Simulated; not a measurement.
# Co15Sc8Sn8, a composed functional: a self-consistent calculation at fixed positions

Program: an electronic-structure code (development build), plane waves with its own PAW datasets. The cell is a crystal's, with a point defect. It was generated, and needn't be a real material.

## Input

Lengths are in Å, energies in eV and positions fractional. Keys for the starting density, mixing and convergence are left out.

```yaml
crystal:
  lattice:
    - [-6.39531, 3.269166, 3.317334]
    - [3.129802, -3.140285, 6.37008]
    - [6.243333, 6.244352, -0.009973]
  atoms:
    - { symbol: Co, position: [0.126461, 0.187326, 0.284197] }
    - { symbol: Co, position: [0.116673, 0.186965, 0.776383] }
    - { symbol: Co, position: [0.13094, 0.696691, 0.035611] }
    - { symbol: Co, position: [0.119268, 0.687707, 0.530421] }
    - { symbol: Co, position: [0.617584, 0.932998, 0.403086] }
    - { symbol: Co, position: [0.629673, 0.935457, 0.908744] }
    - { symbol: Co, position: [0.635485, 0.441623, 0.663616] }
    - { symbol: Co, position: [0.627997, 0.435355, 0.162897] }
    - { symbol: Co, position: [0.373038, 0.555304, 0.844341] }
    - { symbol: Co, position: [0.370798, 0.569393, 0.344501] }
    - { symbol: Co, position: [0.369163, 0.065326, 0.091137] }
    - { symbol: Co, position: [0.372501, 0.05712, 0.595274] }
    - { symbol: Co, position: [0.882153, 0.316259, 0.472463] }
    - { symbol: Co, position: [0.875411, 0.314611, 0.967602] }
    - { symbol: Co, position: [0.88084, 0.812335, 0.222794] }
    - { symbol: Sc, position: [0.252328, 0.378799, 0.564721] }
    - { symbol: Sc, position: [0.249478, 0.36879, 0.06514] }
    - { symbol: Sc, position: [0.246611, 0.877743, 0.311726] }
    - { symbol: Sc, position: [0.250629, 0.870741, 0.813356] }
    - { symbol: Sc, position: [0.75415, 0.124894, 0.185222] }
    - { symbol: Sc, position: [0.748953, 0.122195, 0.683633] }
    - { symbol: Sc, position: [0.740705, 0.620951, 0.930898] }
    - { symbol: Sc, position: [0.752632, 0.627966, 0.437042] }
    - { symbol: Sn, position: [0.999371, 0.009639, 0.996545] }
    - { symbol: Sn, position: [0.997656, 0.999128, 0.502037] }
    - { symbol: Sn, position: [0.002134, 0.498331, 0.750972] }
    - { symbol: Sn, position: [0.004818, 0.494782, 0.253085] }
    - { symbol: Sn, position: [0.496977, 0.749448, 0.122796] }
    - { symbol: Sn, position: [0.502242, 0.751815, 0.620296] }
    - { symbol: Sn, position: [0.500126, 0.245278, 0.371511] }
    - { symbol: Sn, position: [0.508716, 0.245651, 0.877647] }
kpoints:
  mp_grid: { grid: [3, 3, 2], shift: [0.5, 0.0, 0.5] }
magnetization:
  spin_polarized: false
scf:
  occupations: { method: fermi_dirac }
  lower_state_search: "off"
hamiltonian:
  pseudopotentials: { kind: paw }
  xc:
    exchange: { pbe: { weight: 1.0, kappa: 0.913, mu: 0.2371 } }
    correlation: lyp
basis:
  ecutwfc: 420
```

## Result

- Free energy: -142467.0961 eV per cell, -4595.7128 eV per atom (its zero depends on the PAW datasets)
- Energy extrapolated to zero smearing: -142466.6041 eV per cell
- Valence electrons: 455
- k-points at the start of the run: 9
- Spin: not polarised

Electrons near each atom are the smooth valence density's integral over a sphere (radii in Å: Co 1.39, Sc 1.40, Sn 1.40). The spheres may overlap, only waves up to 11 Å⁻¹ are summed, and the values aren't ionic charges.

| Atom | Electrons |
|---|---|
| Co 1 | 16.67 |
| Co 2 | 16.66 |
| Co 3 | 16.61 |
| Co 4 | 16.66 |
| Co 5 | 16.67 |
| Co 6 | 16.66 |
| Co 7 | 16.64 |
| Co 8 | 16.63 |
| Co 9 | 16.63 |
| Co 10 | 16.64 |
| Co 11 | 16.66 |
| Co 12 | 16.63 |
| Co 13 | 16.64 |
| Co 14 | 16.67 |
| Co 15 | 16.60 |
| Sc 16 | 9.70 |
| Sc 17 | 9.71 |
| Sc 18 | 9.76 |
| Sc 19 | 9.67 |
| Sc 20 | 9.70 |
| Sc 21 | 9.66 |
| Sc 22 | 9.66 |
| Sc 23 | 9.67 |
| Sn 24 | 12.42 |
| Sn 25 | 12.41 |
| Sn 26 | 12.43 |
| Sn 27 | 12.44 |
| Sn 28 | 12.42 |
| Sn 29 | 12.43 |
| Sn 30 | 12.40 |
| Sn 31 | 12.42 |

Long-wave Fourier components of the smooth valence density, as its integral over the cell times exp(-iG·r), in electrons:

| h k l | d, Å | Re | Im |
|---|---|---|---|
| 0 0 1 | 8.469 | 2.26 | -15.8 |
| 0 1 0 | 7.666 | -5.07 | -14.5 |
| 1 0 0 | 7.503 | -8.28 | -11.9 |
| 1 0 -1 | 6.624 | -7.74 | 12.2 |
| 1 -1 0 | 5.836 | -16.0 | 7.22 |
| 0 1 -1 | 5.818 | -12.9 | 6.51 |
| 0 1 1 | 5.558 | 16.6 | -6.88 |
| 1 -1 -1 | 5.285 | 10.1 | 11.5 |
| 1 1 0 | 4.988 | 6.25 | -18.0 |
| 1 0 1 | 4.961 | 6.39 | -7.10 |
| 1 1 -1 | 4.778 | -11.8 | -2.48 |
| 1 -1 1 | 4.436 | -2.97 | -13.9 |
| 1 0 -2 | 4.237 | 14.4 | 5.38 |
| 0 0 2 | 4.234 | 11.3 | 6.61 |

This state isn't known to be the ground state.
